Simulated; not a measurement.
# Os24B8Ir8, a composed functional: a self-consistent calculation at fixed positions

Program: an electronic-structure code (development build), plane waves with its own PAW datasets. The cell is a slab in vacuum. It was generated, and needn't be a real material.

## Input

Lengths are in Å, energies in eV and positions fractional. Keys for the starting density, mixing and convergence are left out.

```yaml
crystal:
  lattice:
    - [3.613196, 0.0, 0.0]
    - [0.114294, -4.589873, 0.0]
    - [0.0, 0.0, 36.931124]
  atoms:
    - { symbol: Os, position: [0.507415, 0.10396, 0.075138] }
    - { symbol: Os, position: [0.512055, 0.118921, 0.174112] }
    - { symbol: Os, position: [0.505732, 0.109235, 0.270006] }
    - { symbol: Os, position: [0.510265, 0.068448, 0.367719] }
    - { symbol: Os, position: [0.524012, 0.07786, 0.469727] }
    - { symbol: Os, position: [0.521316, 0.053491, 0.564754] }
    - { symbol: Os, position: [0.524481, 0.044655, 0.664676] }
    - { symbol: Os, position: [0.534369, 0.039936, 0.763724] }
    - { symbol: B, position: [0.506276, 0.674222, 0.07324] }
    - { symbol: B, position: [0.50319, 0.669683, 0.172474] }
    - { symbol: B, position: [0.492455, 0.669336, 0.271848] }
    - { symbol: B, position: [0.489615, 0.653748, 0.368595] }
    - { symbol: B, position: [0.526599, 0.619521, 0.469343] }
    - { symbol: B, position: [0.519736, 0.616799, 0.565977] }
    - { symbol: B, position: [0.528602, 0.602929, 0.666263] }
    - { symbol: B, position: [0.545872, 0.58119, 0.767754] }
    - { symbol: Os, position: [0.976756, 0.519843, 0.07323] }
    - { symbol: Os, position: [0.981279, 0.502863, 0.172049] }
    - { symbol: Os, position: [0.01223, 0.469984, 0.272035] }
    - { symbol: Os, position: [0.010378, 0.468884, 0.367342] }
    - { symbol: Os, position: [0.014594, 0.456734, 0.469037] }
    - { symbol: Os, position: [0.041028, 0.455856, 0.568051] }
    - { symbol: Os, position: [0.023506, 0.437674, 0.666604] }
    - { symbol: Os, position: [0.037068, 0.416345, 0.762462] }
    - { symbol: Os, position: [0.518377, 0.511243, 0.027265] }
    - { symbol: Os, position: [0.499208, 0.510194, 0.123953] }
    - { symbol: Os, position: [0.491325, 0.481707, 0.219543] }
    - { symbol: Os, position: [0.519136, 0.467031, 0.323549] }
    - { symbol: Os, position: [0.512498, 0.475659, 0.419131] }
    - { symbol: Os, position: [0.524797, 0.452683, 0.519863] }
    - { symbol: Os, position: [0.497367, 0.438405, 0.618493] }
    - { symbol: Os, position: [0.552812, 0.438225, 0.715031] }
    - { symbol: Ir, position: [0.014563, 0.008697, 0.023599] }
    - { symbol: Ir, position: [0.003392, 0.997953, 0.123632] }
    - { symbol: Ir, position: [0.026276, 0.968926, 0.220122] }
    - { symbol: Ir, position: [0.01702, 0.963857, 0.318738] }
    - { symbol: Ir, position: [0.030583, 0.939161, 0.418103] }
    - { symbol: Ir, position: [0.013837, 0.929795, 0.516984] }
    - { symbol: Ir, position: [0.015946, 0.911381, 0.614444] }
    - { symbol: Ir, position: [0.02362, 0.933056, 0.713124] }
kpoints:
  mp_grid: { grid: [5, 4, 1], shift: [0.0, 0.0, 0.0] }
magnetization:
  spin_polarized: false
scf:
  occupations: { method: fermi_dirac, width: 0.1193 }
  lower_state_search: "off"
hamiltonian:
  pseudopotentials: { kind: paw }
  xc:
    exchange: { pbe: { weight: 1.0, kappa: 1.221, mu: 0.2499 } }
    correlation: pbesol
basis:
  ecutwfc: 420
```

## Result

- Free energy: -372236.5209 eV per cell, -9305.9130 eV per atom (its zero depends on the PAW datasets)
- Energy extrapolated to zero smearing: -372235.8703 eV per cell
- Valence electrons: 544
- k-points at the start of the run: 11
- Spin: not polarised

Electrons near each atom are the smooth valence density's integral over a sphere (radii in Å: Os 1.40, B 1.15, Ir 1.40). The spheres may overlap, only waves up to 11 Å⁻¹ are summed, and the values aren't ionic charges.

| Atom | Electrons |
|---|---|
| Os 1 | 15.42 |
| Os 2 | 15.67 |
| Os 3 | 15.63 |
| Os 4 | 15.60 |
| Os 5 | 15.47 |
| Os 6 | 15.52 |
| Os 7 | 15.53 |
| Os 8 | 15.09 |
| B 9 | 4.73 |
| B 10 | 4.48 |
| B 11 | 3.87 |
| B 12 | 4.55 |
| B 13 | 4.28 |
| B 14 | 4.49 |
| B 15 | 4.49 |
| B 16 | 3.71 |
| Os 17 | 15.81 |
| Os 18 | 15.91 |
| Os 19 | 15.70 |
| Os 20 | 15.80 |
| Os 21 | 15.78 |
| Os 22 | 15.81 |
| Os 23 | 15.84 |
| Os 24 | 15.53 |
| Os 25 | 15.24 |
| Os 26 | 15.73 |
| Os 27 | 15.81 |
| Os 28 | 15.92 |
| Os 29 | 15.57 |
| Os 30 | 15.89 |
| Os 31 | 15.72 |
| Os 32 | 15.73 |
| Ir 33 | 15.79 |
| Ir 34 | 16.16 |
| Ir 35 | 16.17 |
| Ir 36 | 16.18 |
| Ir 37 | 16.07 |
| Ir 38 | 16.21 |
| Ir 39 | 16.13 |
| Ir 40 | 16.15 |

Long-wave Fourier components of the smooth valence density, as its integral over the cell times exp(-iG·r), in electrons:

| h k l | d, Å | Re | Im |
|---|---|---|---|
| 0 0 1 | 36.931 | -107 | -83.1 |
| 0 0 2 | 18.466 | -27.5 | -105 |
| 0 0 3 | 12.310 | 26.2 | -60.2 |
| 0 0 4 | 9.233 | 21.3 | -12.9 |
| 0 0 5 | 7.386 | -9.56 | 2.83 |
| 0 0 6 | 6.155 | -13.1 | -24.6 |
| 0 0 7 | 5.276 | -7.57 | -33.7 |
| 0 0 8 | 4.616 | 7.78 | -17.8 |
| 0 1 0 | 4.590 | -15.2 | -41.9 |
| 0 1 1 | 4.555 | -0.89 | 14.1 |
| 0 1 -1 | 4.555 | 5.82 | 2.47 |
| 0 1 2 | 4.454 | -3.68 | 16.2 |
| 0 1 -2 | 4.454 | 6.64 | 8.28 |
| 0 1 3 | 4.301 | -3.26 | 2.95 |

This state isn't known to be the ground state.
